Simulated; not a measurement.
# HBr, revPBE0: a self-consistent calculation at fixed positions

Program: an electronic-structure code (development build), plane waves with its own PAW datasets. The cell is strained, with displaced atoms. It was generated, and needn't be a real material.

## Input

Lengths are in Å, energies in eV and positions fractional. Keys for the starting density, mixing and convergence are left out.

```yaml
crystal:
  lattice:
    - [-2.781044, 2.82551, -0.002499]
    - [2.780424, -0.003298, 3.022332]
    - [2.764566, 2.809281, 0.011461]
  atoms:
    - { symbol: H, position: [0.996643, 0.007284, 0.997689] }
    - { symbol: Br, position: [0.48221, 0.970766, 0.521486] }
kpoints:
  mp_grid: { grid: [3, 4, 3], shift: [0, 0, 0] }
magnetization:
  spin_polarized: false
scf:
  occupations: { method: gaussian, width: 0.1152 }
hamiltonian:
  pseudopotentials: { kind: paw }
  xc: revpbe0
basis:
  ecutwfc: 420
```

## Result

The hybrid ran on the mesh above. Its free energy and density were then corrected to a 5×6×6 mesh, by adding the change that a revPBE run showed between the two meshes.

- Free energy: -2801.3341 eV per cell, -1400.6671 eV per atom (its zero depends on the PAW datasets)
- Valence electrons: 8
- k-points at the start of the run: 19
- Spin: not polarised

Electrons near each atom are the smooth valence density's integral over a sphere (radii in Å: H 0.66, Br 1.40). The spheres may overlap, only waves up to 11 Å⁻¹ are summed, and the values aren't ionic charges.

| Atom | Electrons |
|---|---|
| H 1 | 0.29 |
| Br 2 | 5.82 |

Long-wave Fourier components of the smooth valence density, as its integral over the cell times exp(-iG·r), in electrons:

| h k l | d, Å | Re | Im |
|---|---|---|---|
| 1 -1 0 | 3.315 | -2.84 | 0.28 |
| 1 0 0 | 3.310 | -2.82 | -0.36 |
| 0 1 1 | 3.308 | -2.85 | -0.18 |
| 0 0 1 | 3.290 | -2.79 | 0.46 |
| 0 1 0 | 3.015 | 3.15 | 0.48 |
| 1 0 1 | 2.817 | 2.82 | -0.04 |
| 1 -1 -1 | 2.773 | 2.72 | 0.17 |
| 1 1 1 | 2.062 | 1.07 | 0.13 |
| 1 -1 1 | 2.055 | 1.04 | -0.14 |
| 1 -2 -1 | 2.046 | 1.03 | -0.07 |
| 1 0 -1 | 2.036 | 0.98 | 0.19 |
| 2 -1 0 | 1.982 | 0.89 | 0.05 |
| 0 1 2 | 1.970 | 0.88 | -0.06 |
| 0 2 1 | 1.795 | -0.15 | -0.07 |

This state isn't known to be the ground state.
